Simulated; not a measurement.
# P2Sr3O8, PBE: a self-consistent calculation at fixed positions

Program: an electronic-structure code (development build), plane waves with its own PAW datasets. The cell is disordered. It was generated, and needn't be a real material.

## Input

Lengths are in Å, energies in eV and positions fractional. Keys for the starting density, mixing and convergence are left out.

```yaml
crystal:
  lattice:
    - [5.804325, -0.292815, 0.825843]
    - [-1.650898, 5.999529, -0.944177]
    - [-0.928059, -0.423443, 5.422635]
  atoms:
    - { symbol: P, position: [0.049217, 0.933026, 0.176166] }
    - { symbol: P, position: [0.404987, 0.891515, 0.998907] }
    - { symbol: Sr, position: [0.007951, 0.731419, 0.615119] }
    - { symbol: Sr, position: [0.701191, 0.427206, 0.046514] }
    - { symbol: Sr, position: [0.604973, 0.013103, 0.510102] }
    - { symbol: O, position: [0.221552, 0.147119, 0.516915] }
    - { symbol: O, position: [0.480942, 0.369314, 0.4529] }
    - { symbol: O, position: [0.232422, 0.200196, 0.009709] }
    - { symbol: O, position: [0.165543, 0.657696, 0.17455] }
    - { symbol: O, position: [0.728016, 0.832939, 0.958711] }
    - { symbol: O, position: [0.32676, 0.556092, 0.380947] }
    - { symbol: O, position: [0.412934, 0.640823, 0.706295] }
    - { symbol: O, position: [0.974397, 0.275302, 0.309247] }
kpoints:
  mp_grid: { grid: [3, 3, 4], shift: [0.0, 0.0, 0.5] }
magnetization:
  spin_polarized: false
scf:
  occupations: { method: fermi_dirac }
  lower_state_search: "off"
hamiltonian:
  pseudopotentials: { kind: paw }
  xc: pbe
basis:
  ecutwfc: 420
```

## Result

- Free energy: -16668.3643 eV per cell, -1282.1819 eV per atom (its zero depends on the PAW datasets)
- Energy extrapolated to zero smearing: -16668.2246 eV per cell
- Valence electrons: 88
- k-points at the start of the run: 18
- Spin: not polarised

Electrons near each atom are the smooth valence density's integral over a sphere (radii in Å: P 1.39, Sr 1.40, O 0.95). The spheres may overlap, only waves up to 11 Å⁻¹ are summed, and the values aren't ionic charges.

| Atom | Electrons |
|---|---|
| P 1 | 4.66 |
| P 2 | 4.60 |
| Sr 3 | 8.11 |
| Sr 4 | 8.04 |
| Sr 5 | 8.09 |
| O 6 | 5.40 |
| O 7 | 5.39 |
| O 8 | 5.40 |
| O 9 | 5.53 |
| O 10 | 5.56 |
| O 11 | 5.34 |
| O 12 | 5.45 |
| O 13 | 5.41 |

Long-wave Fourier components of the smooth valence density, as the integral over the cell of the density times exp(-iG·r), in electrons:

| h k l | d, Å | Re | Im |
|---|---|---|---|
| 0 1 0 | 5.831 | -2.35 | 3.67 |
| 1 0 0 | 5.524 | -3.81 | -9.55 |
| 0 0 1 | 5.410 | -5.52 | -8.40 |
| 1 -1 0 | 4.926 | 3.90 | 0.43 |
| 0 1 -1 | 4.420 | 9.77 | -0.59 |
| 1 0 -1 | 4.048 | 6.91 | 13.5 |
| 1 -1 1 | 3.809 | 3.77 | -0.16 |
| 1 0 1 | 3.705 | -0.12 | 0.87 |
| 0 1 1 | 3.628 | -9.02 | 8.37 |
| 1 -1 -1 | 3.495 | -0.52 | -8.07 |
| 1 1 0 | 3.468 | 1.57 | 4.45 |
| 1 1 -1 | 3.178 | -2.67 | -5.59 |
| 1 -2 0 | 3.036 | 5.93 | 9.40 |
| 0 2 0 | 2.916 | -6.61 | -3.60 |

This state isn't known to be the ground state.
